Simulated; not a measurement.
# Ni3Lu, HSE06: a self-consistent calculation at fixed positions

Program: an electronic-structure code (development build), plane waves with its own PAW datasets. The cell is a known structure type with other elements put in, at an estimated volume. It was generated, and needn't be a real material.

## Input

Lengths are in Å, energies in eV and positions fractional. Keys for the starting density, mixing and convergence are left out.

```yaml
crystal:
  lattice:
    - [3.812701, 0.0, 0.0]
    - [0.0, 3.812701, 0.0]
    - [0.0, 0.0, 3.812701]
  atoms:
    - { symbol: Ni, position: [0.0, 0.5, 0.5] }
    - { symbol: Ni, position: [0.5, 0.0, 0.5] }
    - { symbol: Ni, position: [0.5, 0.5, 0.0] }
    - { symbol: Lu, position: [0.0, 0.0, 0.0] }
kpoints:
  mp_grid: { grid: [3, 3, 3], shift: [0, 0, 0] }
magnetization:
  spin_polarized: false
scf:
  occupations: { method: fermi_dirac, width: 0.0217 }
hamiltonian:
  pseudopotentials: { kind: paw }
  xc: hse06
basis:
  ecutwfc: 420
```

## Result

The hybrid ran on the mesh above. Its free energy and density were then corrected to a 5×5×5 mesh, by adding the change that a PBE run showed between the two meshes.

- Free energy: -32246.0963 eV per cell, -8061.5241 eV per atom (its zero depends on the PAW datasets)
- Valence electrons: 79
- k-points at the start of the run: 4
- Spin: not polarised

Electrons near each atom are the smooth valence density's integral over a sphere (radii in Å: Ni 1.38, Lu 1.40). The spheres may overlap, only waves up to 11 Å⁻¹ are summed, and the values aren't ionic charges.

| Atom | Electrons |
|---|---|
| Ni 1 | 17.81 |
| Ni 2 | 17.81 |
| Ni 3 | 17.81 |
| Lu 4 | 23.29 |

Long-wave Fourier components of the smooth valence density, as its integral over the cell times exp(-iG·r), in electrons:

| h k l | d, Å | Re | Im |
|---|---|---|---|
| 0 0 1 | 3.813 | 4.31 | 0.00 |
| 0 1 0 | 3.813 | 4.31 | 0.00 |
| 1 0 0 | 3.813 | 4.31 | 0.00 |
| 0 1 1 | 2.696 | 3.16 | 0.00 |
| 0 1 -1 | 2.696 | 3.16 | 0.00 |
| 1 0 1 | 2.696 | 3.16 | 0.00 |
| 1 0 -1 | 2.696 | 3.16 | 0.00 |
| 1 1 0 | 2.696 | 3.16 | 0.00 |
| 1 -1 0 | 2.696 | 3.16 | 0.00 |
| 1 1 1 | 2.201 | 47.8 | 0.00 |
| 1 1 -1 | 2.201 | 47.8 | 0.00 |
| 1 -1 1 | 2.201 | 47.8 | 0.00 |
| 1 -1 -1 | 2.201 | 47.8 | 0.00 |
| 0 0 2 | 1.906 | 42.2 | 0.00 |

This state isn't known to be the ground state.
